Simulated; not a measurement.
# O4Cl2Cd2Bi2F, PBE: a self-consistent calculation at fixed positions

Program: an electronic-structure code (development build), plane waves with its own PAW datasets. The cell is a crystal's, with a point defect. It was generated, and needn't be a real material.

## Input

Lengths are in Å, energies in eV and positions fractional. Keys for the starting density, mixing and convergence are left out.

```yaml
crystal:
  lattice:
    - [7.967917, 0.147755, -0.018289]
    - [0.080611, 4.228433, -0.050129]
    - [-1.286039, -0.095478, 6.017762]
  atoms:
    - { symbol: O, position: [0.877222, 0.253198, 0.526821] }
    - { symbol: O, position: [0.134015, 0.779597, 0.446205] }
    - { symbol: O, position: [0.391181, 0.267577, 0.514377] }
    - { symbol: O, position: [0.648574, 0.81281, 0.451998] }
    - { symbol: Cl, position: [0.83865, 0.76128, 0.031007] }
    - { symbol: Cl, position: [0.184197, 0.267708, 0.93596] }
    - { symbol: Cd, position: [0.918538, 0.675017, 0.602083] }
    - { symbol: Cd, position: [0.069482, 0.261, 0.350774] }
    - { symbol: Bi, position: [0.622468, 0.282687, 0.328984] }
    - { symbol: Bi, position: [0.374842, 0.706453, 0.697629] }
    - { symbol: F, position: [0.581726, 0.209985, 0.793064] }
kpoints:
  mp_grid: { grid: [3, 4, 3], shift: [0.5, 0.0, 0.0] }
magnetization:
  spin_polarized: true
scf:
  occupations: { method: fermi_dirac, width: 0.0243 }
hamiltonian:
  pseudopotentials: { kind: paw }
  xc: pbe
total_charge: -2
basis:
  ecutwfc: 420
```

## Result

- Free energy: -46518.4141 eV per cell, -4228.9467 eV per atom (its zero depends on the PAW datasets)
- Energy extrapolated to zero smearing: -46518.4103 eV per cell
- Valence electrons: 117
- k-points at the start of the run: 19
- Spin: collinear, with every site's spin moment under 0.01 μB

Electrons near each atom are the smooth valence density's integral over a sphere (radii in Å: O 0.95, Cl 1.28, Cd 1.40, Bi 1.40, F 0.96). The spheres may overlap, only waves up to 11 Å⁻¹ are summed, and the values aren't ionic charges.

| Atom | Electrons |
|---|---|
| O 1 | 5.84 |
| O 2 | 5.68 |
| O 3 | 5.62 |
| O 4 | 5.68 |
| Cl 5 | 6.24 |
| Cl 6 | 6.25 |
| Cd 7 | 19.25 |
| Cd 8 | 18.92 |
| Bi 9 | 12.86 |
| Bi 10 | 12.78 |
| F 11 | 6.69 |

Long-wave Fourier components of the smooth valence density, as its integral over the cell times exp(-iG·r), in electrons:

| h k l | d, Å | Re | Im |
|---|---|---|---|
| 1 0 0 | 7.785 | 14.2 | 4.76 |
| 0 0 1 | 6.013 | -43.4 | 2.70 |
| 1 0 -1 | 5.333 | -14.6 | 5.84 |
| 1 0 1 | 4.338 | -8.38 | -12.0 |
| 0 1 0 | 4.225 | -9.59 | -8.36 |
| 2 0 0 | 3.893 | 15.3 | -3.05 |
| 1 1 0 | 3.764 | -10.2 | 5.05 |
| 1 -1 0 | 3.665 | -0.45 | -4.61 |
| 2 0 -1 | 3.635 | 16.1 | -2.64 |
| 0 1 -1 | 3.496 | 29.3 | 2.56 |
| 0 1 1 | 3.419 | -17.3 | -4.41 |
| 1 1 -1 | 3.383 | 11.7 | 0.86 |
| 1 -1 -1 | 3.245 | -2.49 | 10.0 |
| 1 1 1 | 3.028 | -8.04 | 1.35 |

This state isn't known to be the ground state.
